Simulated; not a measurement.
# Ni2O6Te2, r2SCAN: a self-consistent calculation at fixed positions

Program: an electronic-structure code (development build), plane waves with its own PAW datasets. The cell is a known structure type with other elements put in, at an estimated volume. It was generated, and needn't be a real material.

## Input

Lengths are in Å, energies in eV and positions fractional. Keys for the starting density, mixing and convergence are left out.

```yaml
crystal:
  lattice:
    - [4.04405704, 4.01591838, 0.0]
    - [3.98798229, -4.01591838, 0.0]
    - [0.02803737, 0.02784393, 4.01582723]
  atoms:
    - { symbol: Ni, position: [0.0, 0.5, 0.5] }
    - { symbol: Ni, position: [0.5, 0.0, 0.5] }
    - { symbol: O, position: [0.25, 0.75, 0.5] }
    - { symbol: O, position: [0.75, 0.25, 0.5] }
    - { symbol: O, position: [0.25, 0.25, 0.5] }
    - { symbol: O, position: [0.75, 0.75, 0.5] }
    - { symbol: O, position: [0.0, 0.5, 0.0] }
    - { symbol: O, position: [0.5, 0.0, 0.0] }
    - { symbol: Te, position: [0.0, 0.0, 0.0] }
    - { symbol: Te, position: [0.5, 0.5, 0.0] }
kpoints:
  mp_grid: { grid: [3, 3, 5], shift: [0.5, 0.5, 0.0] }
magnetization:
  spin_polarized: true
scf:
  occupations: { method: fermi_dirac, width: 0.051 }
hamiltonian:
  pseudopotentials: { kind: paw }
  xc: r2scan
basis:
  ecutwfc: 500
```

## Result

- Free energy: -29078.5397 eV per cell, -2907.8540 eV per atom (its zero depends on the PAW datasets)
- Energy extrapolated to zero smearing: -29078.5206 eV per cell
- Valence electrons: 104
- k-points at the start of the run: 16
- Spin: collinear
- Total spin moment of the cell: about 2.4 μB

Electrons near each atom are the smooth valence density's integral over a sphere (radii in Å: Ni 1.38, O 0.95, Te 1.40). The spheres may overlap, only waves up to 11 Å⁻¹ are summed, and the values aren't ionic charges. The spin moments are the program's own, from other spheres that don't overlap.

| Atom | Electrons | Spin moment, μB |
|---|---|---|
| Ni 1 | 17.83 | 1.32 |
| Ni 2 | 17.83 | 1.32 |
| O 3 | 5.53 | 0.01 |
| O 4 | 5.53 | 0.01 |
| O 5 | 5.53 | 0.01 |
| O 6 | 5.53 | 0.01 |
| O 7 | 5.53 | 0.04 |
| O 8 | 5.53 | 0.04 |
| Te 9 | 13.39 | -0.15 |
| Te 10 | 13.39 | -0.15 |

Long-wave Fourier components of the smooth valence density, as its integral over the cell times exp(-iG·r), in electrons:

| h k l | d, Å | Re | Im |
|---|---|---|---|
| 0 0 1 | 4.016 | -17.7 | 0.00 |
| 1 1 0 | 4.016 | -17.7 | 0.00 |
| 1 -1 0 | 4.016 | -17.7 | 0.00 |
| 1 1 1 | 2.849 | 35.1 | 0.00 |
| 1 -1 1 | 2.849 | 35.1 | 0.00 |
| 2 0 0 | 2.849 | 35.1 | 0.00 |
| 1 1 -1 | 2.830 | 34.9 | 0.00 |
| 1 -1 -1 | 2.830 | 34.9 | 0.00 |
| 0 2 0 | 2.830 | 34.9 | 0.00 |
| 2 0 1 | 2.335 | 12.6 | 0.00 |
| 0 2 1 | 2.313 | 12.4 | 0.00 |
| 0 2 -1 | 2.313 | 12.4 | 0.00 |
| 2 0 -1 | 2.313 | 12.4 | 0.00 |
| 0 0 2 | 2.008 | 50.9 | 0.00 |

This state isn't known to be the ground state.
